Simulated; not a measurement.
# CeN, RPBE +U: a self-consistent calculation at fixed positions

Program: an electronic-structure code (development build), plane waves with its own PAW datasets. The cell is strained, with displaced atoms. It was generated, and needn't be a real material.

## Input

Lengths are in Å, energies in eV and positions fractional. Keys for the starting density, mixing and convergence are left out.

```yaml
crystal:
  lattice:
    - [0.021721, 2.496184, 2.488783]
    - [2.498692, -0.001226, 2.51173]
    - [2.505083, 2.525522, -0.007617]
  atoms:
    - { symbol: Ce, position: [0.019091, 0.025004, 0.969425] }
    - { symbol: "N", position: [0.555113, 0.51667, 0.465917] }
  symmetry: { detect: false, time_reversal: true }
kpoints:
  mp_grid: { grid: [6, 6, 6], shift: [0.5, 0.5, 0.0] }
magnetization:
  spin_polarized: true
scf:
  occupations: { method: fermi_dirac, width: 0.0344 }
  lower_state_search: "off"
hamiltonian:
  pseudopotentials: { kind: paw }
  xc: rpbe
  hubbard:
    projectors: all-electron-ortho-atomic
    sites: [{ species: Ce, l: f, u_eff: 3.42 }]
basis:
  ecutwfc: 420
```

## Result

- Free energy: -6972.5313 eV per cell, -3486.2656 eV per atom (its zero depends on the PAW datasets)
- Energy extrapolated to zero smearing: -6972.5287 eV per cell
- Valence electrons: 17
- k-points at the start of the run: 108
- Spin: collinear
- Total spin moment of the cell: about 1.0 μB

Electrons near each atom are the smooth valence density's integral over a sphere (radii in Å: Ce 1.40, N 1.02). The spheres may overlap, only waves up to 11 Å⁻¹ are summed, and the values aren't ionic charges. The spin moments are the program's own, from other spheres that don't overlap.

| Atom | Electrons | Spin moment, μB |
|---|---|---|
| Ce 1 | 9.52 | 0.81 |
| N 2 | 4.88 | -0.02 |

Eigenvalues of the Hubbard occupation matrices (spin up; spin down):

- Ce 1 4f: 0.01 0.01 0.01 0.03 0.03 0.03 0.84; 0.00 0.01 0.01 0.01 0.02 0.02 0.02

Long-wave Fourier components of the smooth valence density, as its integral over the cell times exp(-iG·r), in electrons:

| h k l | d, Å | Re | Im |
|---|---|---|---|
| 0 0 1 | 2.906 | 0.94 | 0.10 |
| 0 1 0 | 2.896 | 0.89 | -0.33 |
| 1 1 1 | 2.894 | 1.00 | 0.44 |
| 1 0 0 | 2.861 | 1.04 | 0.65 |
| 1 0 1 | 2.511 | 6.16 | -0.17 |
| 1 1 0 | 2.504 | 5.74 | -2.18 |
| 0 1 1 | 2.491 | 6.08 | 0.44 |
| 0 1 -1 | 1.784 | 2.23 | -0.76 |
| 1 1 2 | 1.778 | 2.32 | 0.04 |
| 1 2 1 | 1.771 | 2.17 | -0.70 |
| 2 1 1 | 1.762 | 1.96 | -0.99 |
| 1 0 -1 | 1.760 | 1.95 | -1.03 |
| 1 -1 0 | 1.759 | 2.16 | -0.34 |
| 1 0 2 | 1.522 | -1.13 | -0.09 |

This state isn't known to be the ground state. An open f shell has many self-consistent states, and a run often ends in a higher one.
